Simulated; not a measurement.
# Fe2Sb4, PBE: a self-consistent calculation at fixed positions

Program: an electronic-structure code (development build), plane waves with its own PAW datasets. The cell matches entry 9012580 of the Crystallography Open Database, at 1.022 times its volume per atom.

## Input

Lengths are in Å, energies in eV and positions fractional. Keys for the starting density, mixing and convergence are left out.

```yaml
crystal:
  lattice:
    - [5.874404, 0.0, 0.0]
    - [0.0, 6.783643, 0.0]
    - [0.0, 0.0, 3.220105]
  atoms:
    - { symbol: Fe, position: [0.0, 0.0, 0.0] }
    - { symbol: Fe, position: [0.5, 0.5, 0.5] }
    - { symbol: Sb, position: [0.1885, 0.3561, 0.0] }
    - { symbol: Sb, position: [0.8115, 0.6439, 0.0] }
    - { symbol: Sb, position: [0.6885, 0.1439, 0.5] }
    - { symbol: Sb, position: [0.3115, 0.8561, 0.5] }
kpoints:
  mp_grid: { grid: [3, 3, 6], shift: [0.5, 0.0, 0.0] }
magnetization:
  spin_polarized: false
scf:
  occupations: { method: fermi_dirac }
  lower_state_search: "off"
hamiltonian:
  pseudopotentials: { kind: paw }
  xc: pbe
basis:
  ecutwfc: 420
```

## Result

- Free energy: -34898.9042 eV per cell, -5816.4840 eV per atom (its zero depends on the PAW datasets)
- Energy extrapolated to zero smearing: -34898.8392 eV per cell
- Valence electrons: 92
- k-points at the start of the run: 16
- Spin: not polarised

Electrons near each atom are the smooth valence density's integral over a sphere (radii in Å: Fe 1.40, Sb 1.40). The spheres may overlap, only waves up to 11 Å⁻¹ are summed, and the values aren't ionic charges.

| Atom | Electrons |
|---|---|
| Fe 1 | 15.77 |
| Fe 2 | 15.77 |
| Sb 3 | 13.13 |
| Sb 4 | 13.13 |
| Sb 5 | 13.13 |
| Sb 6 | 13.13 |

Long-wave Fourier components of the smooth valence density, as its integral over the cell times exp(-iG·r), in electrons:

| h k l | d, Å | Re | Im |
|---|---|---|---|
| 1 1 0 | 4.441 | 16.6 | 0.00 |
| 1 -1 0 | 4.441 | 16.6 | 0.00 |
| 0 2 0 | 3.392 | 15.3 | 0.00 |
| 1 2 0 | 2.937 | 31.2 | 0.00 |
| 1 -2 0 | 2.937 | -31.2 | 0.00 |
| 2 0 0 | 2.937 | -2.28 | 0.00 |
| 0 1 1 | 2.909 | 1.18 | 0.00 |
| 0 1 -1 | 2.909 | 1.18 | 0.00 |
| 1 0 1 | 2.824 | 34.9 | 0.00 |
| 1 0 -1 | 2.824 | 34.9 | 0.00 |
| 2 1 0 | 2.695 | -17.7 | 0.00 |
| 2 -1 0 | 2.695 | 17.7 | 0.00 |
| 1 1 1 | 2.607 | -22.7 | 0.00 |
| 1 1 -1 | 2.607 | -22.7 | 0.00 |

This state isn't known to be the ground state.
